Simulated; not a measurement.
# LuRh3Si2, r2SCAN: a self-consistent calculation at fixed positions

Program: an electronic-structure code (development build), plane waves with its own PAW datasets. The cell is a known structure type with other elements put in, then strained and with its atoms displaced. It was generated, and needn't be a real material.

## Input

Lengths are in Å, energies in eV and positions fractional. Keys for the starting density, mixing and convergence are left out.

```yaml
crystal:
  lattice:
    - [5.817341, -0.072126, 0.007234]
    - [-2.971133, 4.971138, -0.039169]
    - [0.00414, -0.023492, 3.4395]
  atoms:
    - { symbol: Lu, position: [0.973529, 0.958129, 0.032942] }
    - { symbol: Rh, position: [0.489091, 0.976317, 0.465579] }
    - { symbol: Rh, position: [0.51751, 0.520913, 0.523954] }
    - { symbol: Rh, position: [0.98644, 0.476548, 0.49991] }
    - { symbol: Si, position: [0.329296, 0.652682, 0.967434] }
    - { symbol: Si, position: [0.656015, 0.317355, 0.998147] }
kpoints:
  mp_grid: { grid: [4, 4, 5], shift: [0.0, 0.5, 0.0] }
magnetization:
  spin_polarized: false
scf:
  occupations: { method: fermi_dirac }
  lower_state_search: "off"
hamiltonian:
  pseudopotentials: { kind: paw }
  xc: r2scan
basis:
  ecutwfc: 500
```

## Result

- Free energy: -35273.0155 eV per cell, -5878.8359 eV per atom (its zero depends on the PAW datasets)
- Energy extrapolated to zero smearing: -35272.9850 eV per cell
- Valence electrons: 84
- k-points at the start of the run: 40
- Spin: not polarised

Electrons near each atom are the smooth valence density's integral over a sphere (radii in Å: Lu 1.40, Rh 1.40, Si 1.40). The spheres may overlap, only waves up to 11 Å⁻¹ are summed, and the values aren't ionic charges.

| Atom | Electrons |
|---|---|
| Lu 1 | 22.66 |
| Rh 2 | 16.62 |
| Rh 3 | 16.60 |
| Rh 4 | 16.57 |
| Si 5 | 4.13 |
| Si 6 | 3.93 |

Long-wave Fourier components of the smooth valence density, as its integral over the cell times exp(-iG·r), in electrons:

| h k l | d, Å | Re | Im |
|---|---|---|---|
| 1 -1 0 | 5.066 | 4.44 | 0.42 |
| 1 0 0 | 4.956 | 4.13 | 5.23 |
| 0 1 0 | 4.934 | 3.88 | 7.20 |
| 0 0 1 | 3.439 | -14.4 | -4.22 |
| 2 -1 0 | 2.908 | 8.11 | 1.73 |
| 1 -2 0 | 2.894 | 7.16 | -7.57 |
| 1 -1 1 | 2.858 | 25.1 | -2.92 |
| 0 1 -1 | 2.840 | 24.2 | 10.0 |
| 1 -1 -1 | 2.834 | 25.6 | -3.48 |
| 1 1 0 | 2.833 | 6.63 | 0.12 |
| 1 0 -1 | 2.833 | 24.4 | 4.17 |
| 1 0 1 | 2.819 | 25.1 | -1.43 |
| 0 1 1 | 2.803 | 25.7 | -4.30 |
| 2 -2 0 | 2.533 | 41.6 | -5.06 |

This state isn't known to be the ground state.
